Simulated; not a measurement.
# Sn4Se4, a composed functional: a self-consistent calculation at fixed positions

Program: an electronic-structure code (development build), plane waves with its own PAW datasets. The cell is strained, with displaced atoms. It was generated, and needn't be a real material.

## Input

Lengths are in Å, energies in eV and positions fractional. Keys for the starting density, mixing and convergence are left out.

```yaml
crystal:
  lattice:
    - [4.427969, -0.054722, 0.058108]
    - [-0.141958, 11.429545, 0.028302]
    - [0.05459, 0.010249, 4.227735]
  atoms:
    - { symbol: Sn, position: [0.092753, 0.114684, 0.242802] }
    - { symbol: Sn, position: [0.895447, 0.872899, 0.748073] }
    - { symbol: Sn, position: [0.616142, 0.388809, 0.772972] }
    - { symbol: Sn, position: [0.424912, 0.617741, 0.238524] }
    - { symbol: Se, position: [0.496939, 0.854842, 0.282615] }
    - { symbol: Se, position: [0.525573, 0.145587, 0.750067] }
    - { symbol: Se, position: [0.954612, 0.64452, 0.773568] }
    - { symbol: Se, position: [0.033452, 0.345308, 0.258361] }
kpoints:
  mp_grid: { grid: [4, 2, 4], shift: [0.5, 0.5, 0.0] }
magnetization:
  spin_polarized: false
scf:
  occupations: { method: fermi_dirac }
  lower_state_search: "off"
hamiltonian:
  pseudopotentials: { kind: paw }
  xc: { exchange: { rpw86: 0.43, b88: 0.57 }, correlation: pbe }
basis:
  ecutwfc: 420
```

## Result

- Free energy: -46189.9575 eV per cell, -5773.7447 eV per atom (its zero depends on the PAW datasets)
- Energy extrapolated to zero smearing: -46189.9559 eV per cell
- Valence electrons: 120
- k-points at the start of the run: 16
- Spin: not polarised

Electrons near each atom are the smooth valence density's integral over a sphere (radii in Å: Sn 1.40, Se 1.40). The spheres may overlap, only waves up to 11 Å⁻¹ are summed, and the values aren't ionic charges.

| Atom | Electrons |
|---|---|
| Sn 1 | 12.08 |
| Sn 2 | 12.15 |
| Sn 3 | 12.05 |
| Sn 4 | 12.05 |
| Se 5 | 15.03 |
| Se 6 | 14.97 |
| Se 7 | 15.02 |
| Se 8 | 15.01 |

Long-wave Fourier components of the smooth valence density, as its integral over the cell times exp(-iG·r), in electrons:

| h k l | d, Å | Re | Im |
|---|---|---|---|
| 0 1 0 | 11.427 | -0.04 | 0.54 |
| 0 2 0 | 5.713 | -11.5 | -0.56 |
| 1 0 0 | 4.426 | -0.71 | 5.66 |
| 0 0 1 | 4.227 | 1.14 | 0.09 |
| 1 -1 0 | 4.162 | -1.98 | 0.55 |
| 1 1 0 | 4.093 | -9.80 | -3.01 |
| 0 1 1 | 3.971 | -4.83 | -1.99 |
| 0 1 -1 | 3.957 | -2.56 | 0.33 |
| 0 3 0 | 3.809 | -1.21 | 0.23 |
| 1 -2 0 | 3.542 | 10.9 | -1.16 |
| 1 2 0 | 3.458 | -14.9 | 0.18 |
| 0 2 1 | 3.407 | 10.1 | -3.78 |
| 0 2 -1 | 3.389 | -8.59 | -5.11 |
| 1 0 1 | 3.097 | -24.2 | 1.41 |

This state isn't known to be the ground state.
